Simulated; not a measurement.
# O4K2Co2C, a composed functional: a self-consistent calculation at fixed positions

Program: an electronic-structure code (development build), plane waves with its own PAW datasets. The cell is a crystal's, with a point defect. It was generated, and needn't be a real material.

## Input

Lengths are in Å, energies in eV and positions fractional. Keys for the starting density, mixing and convergence are left out.

```yaml
crystal:
  lattice:
    - [3.934053, -0.056041, 0.067739]
    - [-0.056041, 4.041618, 0.030298]
    - [0.140562, 0.062871, 8.061204]
  atoms:
    - { symbol: O, position: [0.73291, 0.234412, 0.002649] }
    - { symbol: O, position: [0.225836, 0.753996, 0.999611] }
    - { symbol: K, position: [0.259608, 0.280059, 0.665941] }
    - { symbol: K, position: [0.750162, 0.726385, 0.339916] }
    - { symbol: Co, position: [0.2272, 0.254369, 0.073581] }
    - { symbol: Co, position: [0.783459, 0.715338, 0.906885] }
    - { symbol: O, position: [0.224692, 0.254779, 0.317271] }
    - { symbol: O, position: [0.762009, 0.736506, 0.688971] }
    - { symbol: C, position: [0.408094, 0.504446, 0.922354] }
kpoints:
  mp_grid: { grid: [5, 5, 3], shift: [0.5, 0.5, 0.5] }
magnetization:
  spin_polarized: false
scf:
  occupations: { method: fermi_dirac }
  lower_state_search: "off"
hamiltonian:
  pseudopotentials: { kind: paw }
  xc: { exchange: slater, correlation: lyp }
basis:
  ecutwfc: 420
```

## Result

- Free energy: -15446.2263 eV per cell, -1716.2474 eV per atom (its zero depends on the PAW datasets)
- Energy extrapolated to zero smearing: -15446.0650 eV per cell
- Valence electrons: 80
- k-points at the start of the run: 38
- Spin: not polarised

Electrons near each atom are the smooth valence density's integral over a sphere (radii in Å: O 0.95, K 1.40, Co 1.39, C 1.06). The spheres may overlap, only waves up to 11 Å⁻¹ are summed, and the values aren't ionic charges.

| Atom | Electrons |
|---|---|
| O 1 | 5.52 |
| O 2 | 5.80 |
| K 3 | 7.93 |
| K 4 | 7.84 |
| Co 5 | 17.41 |
| Co 6 | 17.84 |
| O 7 | 5.43 |
| O 8 | 5.50 |
| C 9 | 4.68 |

Long-wave Fourier components of the smooth valence density, as its integral over the cell times exp(-iG·r), in electrons:

| h k l | d, Å | Re | Im |
|---|---|---|---|
| 0 0 1 | 8.057 | 29.6 | 3.57 |
| 0 1 0 | 4.040 | -8.41 | -0.40 |
| 0 0 2 | 4.028 | 12.6 | 4.59 |
| 1 0 0 | 3.931 | 3.54 | -1.65 |
| 0 1 1 | 3.635 | -16.0 | -4.35 |
| 0 1 -1 | 3.588 | 9.36 | 2.08 |
| 1 0 1 | 3.583 | -9.57 | -3.23 |
| 1 0 -1 | 3.485 | 13.5 | -1.15 |
| 0 1 2 | 2.876 | -23.9 | -6.35 |
| 1 0 2 | 2.864 | -21.2 | -3.23 |
| 1 -1 0 | 2.858 | 34.5 | -2.51 |
| 0 1 -2 | 2.830 | 22.1 | 1.02 |
| 1 1 0 | 2.778 | -31.6 | 0.83 |
| 1 0 -2 | 2.766 | 22.1 | -3.19 |

This state isn't known to be the ground state.
